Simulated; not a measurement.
# Al8P8, r2SCAN: a self-consistent calculation at fixed positions

Program: an electronic-structure code (development build), plane waves with its own PAW datasets. The cell is a slab in vacuum. It was generated, and needn't be a real material.

## Input

Lengths are in Å, energies in eV and positions fractional. Keys for the starting density, mixing and convergence are left out.

```yaml
crystal:
  lattice:
    - [3.724375, 0.0, 0.0]
    - [-1.791204, -3.306438, 0.0]
    - [0.0, 0.0, 33.424961]
  atoms:
    - { symbol: Al, position: [0.160482, 0.907789, 0.033717] }
    - { symbol: Al, position: [0.519394, 0.653151, 0.124752] }
    - { symbol: Al, position: [0.920733, 0.413343, 0.213247] }
    - { symbol: Al, position: [0.303401, 0.164908, 0.303339] }
    - { symbol: Al, position: [0.664555, 0.907676, 0.396872] }
    - { symbol: Al, position: [0.062104, 0.616653, 0.487903] }
    - { symbol: Al, position: [0.424505, 0.38062, 0.576861] }
    - { symbol: Al, position: [0.82994, 0.108817, 0.669597] }
    - { symbol: P, position: [0.476554, 0.601342, 0.057345] }
    - { symbol: P, position: [0.880029, 0.345899, 0.14907] }
    - { symbol: P, position: [0.27427, 0.071133, 0.236158] }
    - { symbol: P, position: [0.653426, 0.818943, 0.326966] }
    - { symbol: P, position: [0.058416, 0.58672, 0.417922] }
    - { symbol: P, position: [0.424422, 0.326365, 0.508259] }
    - { symbol: P, position: [0.792742, 0.064077, 0.599652] }
    - { symbol: P, position: [0.188755, 0.789857, 0.688875] }
kpoints:
  mp_grid: { grid: [6, 5, 1], shift: [0.0, 0.5, 0.0] }
magnetization:
  spin_polarized: false
scf:
  occupations: { method: methfessel_paxton, width: 0.0129 }
  lower_state_search: "off"
hamiltonian:
  pseudopotentials: { kind: paw }
  xc: r2scan
basis:
  ecutwfc: 500
```

## Result

- Free energy: -10402.9800 eV per cell, -650.1863 eV per atom (its zero depends on the PAW datasets)
- Energy extrapolated to zero smearing: -10402.9800 eV per cell
- Valence electrons: 64
- k-points at the start of the run: 16
- Spin: not polarised

Electrons near each atom are the smooth valence density's integral over a sphere (radii in Å: Al 1.40, P 1.39). The spheres may overlap, only waves up to 11 Å⁻¹ are summed, and the values aren't ionic charges.

| Atom | Electrons |
|---|---|
| Al 1 | 2.27 |
| Al 2 | 2.50 |
| Al 3 | 2.65 |
| Al 4 | 2.51 |
| Al 5 | 2.53 |
| Al 6 | 2.56 |
| Al 7 | 2.52 |
| Al 8 | 2.56 |
| P 9 | 4.90 |
| P 10 | 4.99 |
| P 11 | 4.95 |
| P 12 | 4.89 |
| P 13 | 4.96 |
| P 14 | 4.98 |
| P 15 | 4.88 |
| P 16 | 4.71 |

Long-wave Fourier components of the smooth valence density, as its integral over the cell times exp(-iG·r), in electrons:

| h k l | d, Å | Re | Im |
|---|---|---|---|
| 0 0 1 | 33.425 | -14.1 | -16.2 |
| 0 0 2 | 16.712 | 1.44 | -14.1 |
| 0 0 3 | 11.142 | 3.68 | -2.57 |
| 0 0 4 | 8.356 | -2.13 | -0.07 |
| 0 0 5 | 6.685 | -2.48 | -4.95 |
| 0 0 6 | 5.571 | 1.80 | -4.55 |
| 0 0 7 | 4.775 | 0.74 | -0.67 |
| 0 0 8 | 4.178 | -3.40 | -1.45 |
| 0 0 9 | 3.714 | -2.38 | -4.59 |
| 0 0 10 | 3.342 | 2.72 | -4.84 |
| 0 1 0 | 3.306 | -0.47 | 0.92 |
| 0 1 1 | 3.290 | -2.17 | 2.45 |
| 0 1 -1 | 3.290 | -1.09 | -1.02 |
| 1 0 0 | 3.275 | -0.60 | -1.12 |

This state isn't known to be the ground state.
